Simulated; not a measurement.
# F2S2Pr2, a composed functional: a self-consistent calculation at fixed positions

Program: an electronic-structure code (development build), plane waves with its own PAW datasets. The cell matches entry 1532164 of the Crystallography Open Database, at 0.973 times its volume per atom.

## Input

Lengths are in Å, energies in eV and positions fractional. Keys for the starting density, mixing and convergence are left out.

```yaml
crystal:
  lattice:
    - [3.927194, 0.0, 0.0]
    - [0.0, 3.927194, 0.0]
    - [0.0, 0.0, 6.865231]
  atoms:
    - { symbol: F, position: [0.75, 0.25, 0.0] }
    - { symbol: F, position: [0.25, 0.75, 0.0] }
    - { symbol: S, position: [0.25, 0.25, 0.6496] }
    - { symbol: S, position: [0.75, 0.75, 0.3504] }
    - { symbol: Pr, position: [0.25, 0.25, 0.23031] }
    - { symbol: Pr, position: [0.75, 0.75, 0.76969] }
kpoints:
  mp_grid: { grid: [5, 5, 3], shift: [0.0, 0.0, 0.5] }
magnetization:
  spin_polarized: false
scf:
  occupations: { method: fermi_dirac }
  lower_state_search: "off"
hamiltonian:
  pseudopotentials: { kind: paw }
  xc: { exchange: { rpbe: 0.16, slater: 0.84 }, correlation: pbesol }
basis:
  ecutwfc: 420
```

## Result

- Free energy: -16794.9387 eV per cell, -2799.1564 eV per atom (its zero depends on the PAW datasets)
- Energy extrapolated to zero smearing: -16794.4644 eV per cell
- Valence electrons: 52
- k-points at the start of the run: 12
- Spin: not polarised

Electrons near each atom are the smooth valence density's integral over a sphere (radii in Å: F 0.96, S 1.32, Pr 1.40). The spheres may overlap, only waves up to 11 Å⁻¹ are summed, and the values aren't ionic charges.

| Atom | Electrons |
|---|---|
| F 1 | 6.67 |
| F 2 | 6.67 |
| S 3 | 5.34 |
| S 4 | 5.34 |
| Pr 5 | 10.36 |
| Pr 6 | 10.36 |

Long-wave Fourier components of the smooth valence density, as its integral over the cell times exp(-iG·r), in electrons:

| h k l | d, Å | Re | Im |
|---|---|---|---|
| 0 0 1 | 6.865 | 9.81 | 0.00 |
| 0 0 2 | 3.433 | -3.33 | 0.00 |
| 0 1 1 | 3.409 | -7.82 | 0.00 |
| 0 1 -1 | 3.409 | 7.82 | 0.00 |
| 1 0 1 | 3.409 | -7.82 | 0.00 |
| 1 0 -1 | 3.409 | 7.82 | 0.00 |
| 1 1 0 | 2.777 | -4.05 | 0.00 |
| 1 -1 0 | 2.777 | 4.05 | 0.00 |
| 0 1 2 | 2.584 | -5.79 | 0.00 |
| 0 1 -2 | 2.584 | 5.79 | 0.00 |
| 1 0 2 | 2.584 | -5.79 | 0.00 |
| 1 0 -2 | 2.584 | 5.79 | 0.00 |
| 1 1 1 | 2.574 | 11.1 | 0.00 |
| 1 1 -1 | 2.574 | 11.1 | 0.00 |

This state isn't known to be the ground state.
